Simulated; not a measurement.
# Ba4Sb4Ag4, r2SCAN: a self-consistent calculation at fixed positions

Program: an electronic-structure code (development build), plane waves with its own PAW datasets. The cell is a known structure type with other elements put in, then strained and with its atoms displaced. It was generated, and needn't be a real material.

## Input

Lengths are in Å, energies in eV and positions fractional. Keys for the starting density, mixing and convergence are left out.

```yaml
crystal:
  lattice:
    - [7.987198, 0.018568, -0.094377]
    - [0.011057, 4.813288, 0.01564]
    - [-0.102764, 0.028598, 8.688123]
  atoms:
    - { symbol: Ba, position: [0.006873, 0.314812, 0.71204] }
    - { symbol: Ba, position: [0.459628, 0.848044, 0.145674] }
    - { symbol: Ba, position: [0.449272, 0.303411, 0.816001] }
    - { symbol: Ba, position: [0.025021, 0.774305, 0.300771] }
    - { symbol: Sb, position: [0.282003, 0.21, 0.348804] }
    - { symbol: Sb, position: [0.213966, 0.700439, 0.883642] }
    - { symbol: Sb, position: [0.768484, 0.189373, 0.175032] }
    - { symbol: Sb, position: [0.734256, 0.815885, 0.61937] }
    - { symbol: Ag, position: [0.122137, 0.200167, 0.044986] }
    - { symbol: Ag, position: [0.339956, 0.748191, 0.627118] }
    - { symbol: Ag, position: [0.607962, 0.239071, 0.427734] }
    - { symbol: Ag, position: [0.894505, 0.725679, 0.965287] }
kpoints:
  mp_grid: { grid: [3, 4, 2], shift: [0.5, 0.5, 0.0] }
magnetization:
  spin_polarized: false
scf:
  occupations: { method: fermi_dirac }
  lower_state_search: "off"
hamiltonian:
  pseudopotentials: { kind: paw }
  xc: r2scan
basis:
  ecutwfc: 500
```

## Result

- Free energy: -80272.3593 eV per cell, -6689.3633 eV per atom (its zero depends on the PAW datasets)
- Energy extrapolated to zero smearing: -80272.3497 eV per cell
- Valence electrons: 176
- k-points at the start of the run: 12
- Spin: not polarised

Electrons near each atom are the smooth valence density's integral over a sphere (radii in Å: Ba 1.40, Sb 1.40, Ag 1.40). The spheres may overlap, only waves up to 11 Å⁻¹ are summed, and the values aren't ionic charges.

| Atom | Electrons |
|---|---|
| Ba 1 | 7.49 |
| Ba 2 | 7.56 |
| Ba 3 | 7.54 |
| Ba 4 | 7.50 |
| Sb 5 | 13.35 |
| Sb 6 | 13.63 |
| Sb 7 | 13.29 |
| Sb 8 | 13.14 |
| Ag 9 | 18.16 |
| Ag 10 | 18.17 |
| Ag 11 | 18.15 |
| Ag 12 | 18.08 |

Long-wave Fourier components of the smooth valence density, as the integral over the cell of the density times exp(-iG·r), in electrons:

| h k l | d, Å | Re | Im |
|---|---|---|---|
| 0 0 1 | 8.686 | 8.43 | 0.06 |
| 1 0 0 | 7.986 | 4.60 | -11.0 |
| 1 0 -1 | 5.949 | 27.2 | -7.98 |
| 1 0 1 | 5.811 | 47.0 | -7.68 |
| 0 1 0 | 4.813 | 12.1 | -0.05 |
| 0 0 2 | 4.343 | 12.7 | -3.96 |
| 0 1 1 | 4.222 | -41.7 | -8.78 |
| 0 1 -1 | 4.198 | 36.3 | 20.8 |
| 1 1 0 | 4.131 | -0.07 | 13.4 |
| 1 -1 0 | 4.114 | -6.16 | -3.18 |
| 2 0 0 | 3.993 | -21.6 | 1.91 |
| 1 0 -2 | 3.854 | -2.42 | 4.16 |
| 1 0 2 | 3.778 | 19.7 | 4.81 |
| 1 -1 -1 | 3.744 | 23.7 | 3.66 |

This state isn't known to be the ground state.
